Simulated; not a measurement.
# Cu2O2Cs2, a composed functional: a self-consistent calculation at fixed positions

Program: an electronic-structure code (development build), plane waves with its own PAW datasets. The cell is a known structure type with other elements put in, at an estimated volume. It was generated, and needn't be a real material.

## Input

Lengths are in Å, energies in eV and positions fractional. Keys for the starting density, mixing and convergence are left out.

```yaml
crystal:
  lattice:
    - [3.82546606, 0.0, 0.0]
    - [0.0, 3.82546606, 0.0]
    - [0.0, 0.0, 8.71939191]
  atoms:
    - { symbol: Cu, position: [0.0, 0.5, 0.132] }
    - { symbol: Cu, position: [0.5, 0.0, 0.868] }
    - { symbol: O, position: [0.0, 0.0, 0.0] }
    - { symbol: O, position: [0.5, 0.5, 0.0] }
    - { symbol: Cs, position: [0.0, 0.5, 0.667] }
    - { symbol: Cs, position: [0.5, 0.0, 0.333] }
kpoints:
  mp_grid: { grid: [5, 5, 2], shift: [0.5, 0.5, 0.0] }
magnetization:
  spin_polarized: false
scf:
  occupations: { method: fermi_dirac, width: 0.0161 }
  lower_state_search: "off"
hamiltonian:
  pseudopotentials: { kind: paw }
  xc: { exchange: r2scan, correlation: pbe }
basis:
  ecutwfc: 500
```

## Result

- Free energy: -25763.0545 eV per cell, -4293.8424 eV per atom (its zero depends on the PAW datasets)
- Energy extrapolated to zero smearing: -25763.0516 eV per cell
- Valence electrons: 68
- k-points at the start of the run: 12
- Spin: not polarised

Electrons near each atom are the smooth valence density's integral over a sphere (radii in Å: Cu 1.40, O 0.95, Cs 1.40). The spheres may overlap, only waves up to 11 Å⁻¹ are summed, and the values aren't ionic charges.

| Atom | Electrons |
|---|---|
| Cu 1 | 18.27 |
| Cu 2 | 18.27 |
| O 3 | 5.47 |
| O 4 | 5.47 |
| Cs 5 | 6.72 |
| Cs 6 | 6.72 |

Long-wave Fourier components of the smooth valence density, as the integral over the cell of the density times exp(-iG·r), in electrons:

| h k l | d, Å | Re | Im |
|---|---|---|---|
| 0 0 1 | 8.719 | 29.0 | 0.00 |
| 0 0 2 | 4.360 | 2.45 | 0.00 |
| 0 1 1 | 3.503 | 0.00 | 16.3 |
| 0 1 -1 | 3.503 | 0.00 | -16.3 |
| 1 0 1 | 3.503 | 0.00 | -16.3 |
| 1 0 -1 | 3.503 | 0.00 | 16.3 |
| 0 0 3 | 2.906 | -8.47 | 0.00 |
| 0 1 2 | 2.875 | 0.00 | 33.0 |
| 0 1 -2 | 2.875 | 0.00 | -33.0 |
| 1 0 2 | 2.875 | 0.00 | -33.0 |
| 1 0 -2 | 2.875 | 0.00 | 33.0 |
| 1 1 0 | 2.705 | -24.1 | 0.00 |
| 1 -1 0 | 2.705 | -24.1 | 0.00 |
| 1 1 1 | 2.583 | -8.13 | 0.00 |

This state isn't known to be the ground state.
